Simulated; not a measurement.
# Se4H8, r2SCAN: a self-consistent calculation at fixed positions

Program: an electronic-structure code (development build), plane waves with its own PAW datasets. The cell is a slab in vacuum. It was generated, and needn't be a real material.

## Input

Lengths are in Å, energies in eV and positions fractional. Keys for the starting density, mixing and convergence are left out.

```yaml
crystal:
  lattice:
    - [4.221352, 0.0, 0.0]
    - [-0.03206, 5.856683, 0.0]
    - [0.0, 0.0, 19.069954]
  atoms:
    - { symbol: Se, position: [0.224208, 0.266755, 0.053438] }
    - { symbol: Se, position: [0.714919, 0.729705, 0.164475] }
    - { symbol: Se, position: [0.224402, 0.244905, 0.267629] }
    - { symbol: Se, position: [0.691664, 0.738721, 0.387548] }
    - { symbol: H, position: [0.736294, 0.500599, 0.057801] }
    - { symbol: H, position: [0.23046, 0.986387, 0.165598] }
    - { symbol: H, position: [0.731642, 0.50248, 0.272221] }
    - { symbol: H, position: [0.228502, 0.99207, 0.388898] }
    - { symbol: H, position: [0.730008, 0.99269, 0.051614] }
    - { symbol: H, position: [0.205368, 0.499668, 0.164004] }
    - { symbol: H, position: [0.744319, 0.002587, 0.280372] }
    - { symbol: H, position: [0.245435, 0.492586, 0.385393] }
kpoints:
  mp_grid: { grid: [4, 3, 1], shift: [0.0, 0.5, 0.0] }
magnetization:
  spin_polarized: false
scf:
  occupations: { method: fermi_dirac }
  lower_state_search: "off"
hamiltonian:
  pseudopotentials: { kind: paw }
  xc: r2scan
basis:
  ecutwfc: 500
```

## Result

- Free energy: -22021.7500 eV per cell, -1835.1458 eV per atom (its zero depends on the PAW datasets)
- Energy extrapolated to zero smearing: -22021.6671 eV per cell
- Valence electrons: 72
- k-points at the start of the run: 7
- Spin: not polarised

Electrons near each atom are the smooth valence density's integral over a sphere (radii in Å: Se 1.40, H 0.66). The spheres may overlap, only waves up to 11 Å⁻¹ are summed, and the values aren't ionic charges.

| Atom | Electrons |
|---|---|
| Se 1 | 14.51 |
| Se 2 | 14.53 |
| Se 3 | 14.53 |
| Se 4 | 14.50 |
| H 5 | 0.40 |
| H 6 | 0.39 |
| H 7 | 0.39 |
| H 8 | 0.40 |
| H 9 | 0.39 |
| H 10 | 0.39 |
| H 11 | 0.39 |
| H 12 | 0.40 |

Long-wave Fourier components of the smooth valence density, as the integral over the cell of the density times exp(-iG·r), in electrons:

| h k l | d, Å | Re | Im |
|---|---|---|---|
| 0 0 1 | 19.070 | 10.3 | -50.4 |
| 0 0 2 | 9.535 | -8.75 | -4.87 |
| 0 0 3 | 6.357 | 6.43 | -12.9 |
| 0 1 0 | 5.857 | -3.83 | 0.03 |
| 0 1 1 | 5.599 | 0.92 | -12.9 |
| 0 1 -1 | 5.599 | -4.22 | -17.4 |
| 0 1 2 | 4.990 | -7.71 | 0.06 |
| 0 1 -2 | 4.990 | 6.13 | -3.31 |
| 0 0 4 | 4.768 | -5.78 | -4.19 |
| 0 1 3 | 4.307 | 13.6 | -14.8 |
| 0 1 -3 | 4.307 | -12.2 | -19.6 |
| 1 0 0 | 4.221 | -3.16 | -0.84 |
| 1 0 1 | 4.122 | 5.25 | -9.19 |
| 1 0 -1 | 4.122 | 2.25 | -14.2 |

This state isn't known to be the ground state.
